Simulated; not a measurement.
# Se4Ge2, PBEsol: a self-consistent calculation at fixed positions

Program: an electronic-structure code (development build), plane waves with its own PAW datasets. The cell is a known structure type with other elements put in, then strained and with its atoms displaced. It was generated, and needn't be a real material.

## Input

Lengths are in Å, energies in eV and positions fractional. Keys for the starting density, mixing and convergence are left out.

```yaml
crystal:
  lattice:
    - [-0.032738, 5.786243, -0.004196]
    - [5.846492, -0.032738, -0.019924]
    - [2.923498, 2.880253, -4.900955]
  atoms:
    - { symbol: Se, position: [0.367922, 0.371498, 0.733186] }
    - { symbol: Se, position: [0.610224, 0.11826, 0.26268] }
    - { symbol: Se, position: [0.856759, 0.880715, 0.769852] }
    - { symbol: Se, position: [0.081834, 0.611529, 0.258203] }
    - { symbol: Ge, position: [0.988608, 0.001416, 0.014619] }
    - { symbol: Ge, position: [0.720999, 0.225203, 0.533833] }
kpoints:
  mp_grid: { grid: [4, 4, 4], shift: [0.5, 0.0, 0.5] }
magnetization:
  spin_polarized: false
scf:
  occupations: { method: fermi_dirac }
  lower_state_search: "off"
hamiltonian:
  pseudopotentials: { kind: paw }
  xc: pbesol
basis:
  ecutwfc: 420
```

## Result

- Free energy: -30204.9502 eV per cell, -5034.1584 eV per atom (its zero depends on the PAW datasets)
- Energy extrapolated to zero smearing: -30204.9501 eV per cell
- Valence electrons: 92
- k-points at the start of the run: 32
- Spin: not polarised

Electrons near each atom are the smooth valence density's integral over a sphere (radii in Å: Se 1.40, Ge 1.40). The spheres may overlap, only waves up to 11 Å⁻¹ are summed, and the values aren't ionic charges.

| Atom | Electrons |
|---|---|
| Se 1 | 15.03 |
| Se 2 | 14.99 |
| Se 3 | 15.04 |
| Se 4 | 15.06 |
| Ge 5 | 13.17 |
| Ge 6 | 13.24 |

Long-wave Fourier components of the smooth valence density, as its integral over the cell times exp(-iG·r), in electrons:

| h k l | d, Å | Re | Im |
|---|---|---|---|
| 0 1 1 | 5.033 | 14.6 | 14.0 |
| 0 1 0 | 5.003 | 13.8 | -12.7 |
| 1 0 1 | 4.983 | 15.0 | -12.1 |
| 1 0 0 | 4.976 | 10.2 | 15.1 |
| 0 0 1 | 4.889 | -1.31 | 1.23 |
| 1 -1 0 | 4.136 | 0.05 | -0.21 |
| 1 1 1 | 4.089 | -0.30 | 1.22 |
| 1 -1 -1 | 3.163 | 25.6 | -40.1 |
| 1 -1 1 | 3.152 | 16.7 | 42.8 |
| 1 1 2 | 3.146 | 23.3 | -45.8 |
| 1 1 0 | 3.128 | 12.1 | 47.7 |
| 0 2 1 | 2.923 | -23.5 | -0.92 |
| 2 0 1 | 2.893 | -22.2 | -7.35 |
| 0 1 2 | 2.855 | 3.60 | -6.05 |

This state isn't known to be the ground state.
